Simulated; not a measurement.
# Ru3Zr3Ge3, a composed functional: a self-consistent calculation at fixed positions

Program: an electronic-structure code (development build), plane waves with its own PAW datasets. The cell is a known structure type with other elements put in, then strained and with its atoms displaced. It was generated, and needn't be a real material.

## Input

Lengths are in Å, energies in eV and positions fractional. Keys for the starting density, mixing and convergence are left out.

```yaml
crystal:
  lattice:
    - [6.936496, 0.006461, -0.000397]
    - [-3.462653, 6.016348, -0.024822]
    - [-0.000199, -0.014449, 3.488125]
  atoms:
    - { symbol: Ru, position: [0.016593, 0.016641, 0.388536] }
    - { symbol: Zr, position: [0.581833, 0.023987, 0.47487] }
    - { symbol: Zr, position: [0.395563, 0.367736, 0.5453] }
    - { symbol: Zr, position: [0.980923, 0.565486, 0.4158] }
    - { symbol: Ge, position: [0.246585, 0.996831, 0.959752] }
    - { symbol: Ge, position: [0.692245, 0.723284, 0.038593] }
    - { symbol: Ge, position: [0.958251, 0.242753, 0.078458] }
    - { symbol: Ru, position: [0.310049, 0.688891, 0.969837] }
    - { symbol: Ru, position: [0.65772, 0.322797, 0.977558] }
kpoints:
  mp_grid: { grid: [3, 3, 5], shift: [0.0, 0.0, 0.0] }
magnetization:
  spin_polarized: false
scf:
  occupations: { method: fermi_dirac, width: 0.033 }
  lower_state_search: "off"
hamiltonian:
  pseudopotentials: { kind: paw }
  xc: { exchange: r2scan, correlation: pbe }
basis:
  ecutwfc: 500
```

## Result

- Free energy: -43162.4816 eV per cell, -4795.8313 eV per atom (its zero depends on the PAW datasets)
- Energy extrapolated to zero smearing: -43162.4731 eV per cell
- Valence electrons: 126
- k-points at the start of the run: 23
- Spin: not polarised

Electrons near each atom are the smooth valence density's integral over a sphere (radii in Å: Ru 1.40, Zr 1.40, Ge 1.40). The spheres may overlap, only waves up to 11 Å⁻¹ are summed, and the values aren't ionic charges.

| Atom | Electrons |
|---|---|
| Ru 1 | 15.85 |
| Zr 2 | 10.32 |
| Zr 3 | 10.26 |
| Zr 4 | 10.36 |
| Ge 5 | 13.73 |
| Ge 6 | 13.16 |
| Ge 7 | 13.82 |
| Ru 8 | 15.49 |
| Ru 9 | 15.86 |

Long-wave Fourier components of the smooth valence density, as its integral over the cell times exp(-iG·r), in electrons:

| h k l | d, Å | Re | Im |
|---|---|---|---|
| 0 1 0 | 6.019 | 7.62 | -5.74 |
| 1 0 0 | 6.015 | 2.45 | -0.37 |
| 1 -1 0 | 6.005 | -1.65 | -3.46 |
| 0 0 1 | 3.488 | 23.5 | -11.1 |
| 1 1 0 | 3.476 | 15.7 | -13.5 |
| 1 -2 0 | 3.471 | 15.3 | -4.97 |
| 2 -1 0 | 3.468 | 3.74 | 9.21 |
| 0 1 -1 | 3.029 | -3.14 | 9.36 |
| 1 0 -1 | 3.023 | -14.2 | 16.6 |
| 1 -1 1 | 3.022 | -1.24 | -4.05 |
| 1 0 1 | 3.012 | 0.97 | -13.3 |
| 1 -1 -1 | 3.011 | -14.2 | 5.08 |
| 0 2 0 | 3.010 | -3.45 | -5.08 |
| 2 0 0 | 3.007 | 0.37 | -4.32 |

This state isn't known to be the ground state.
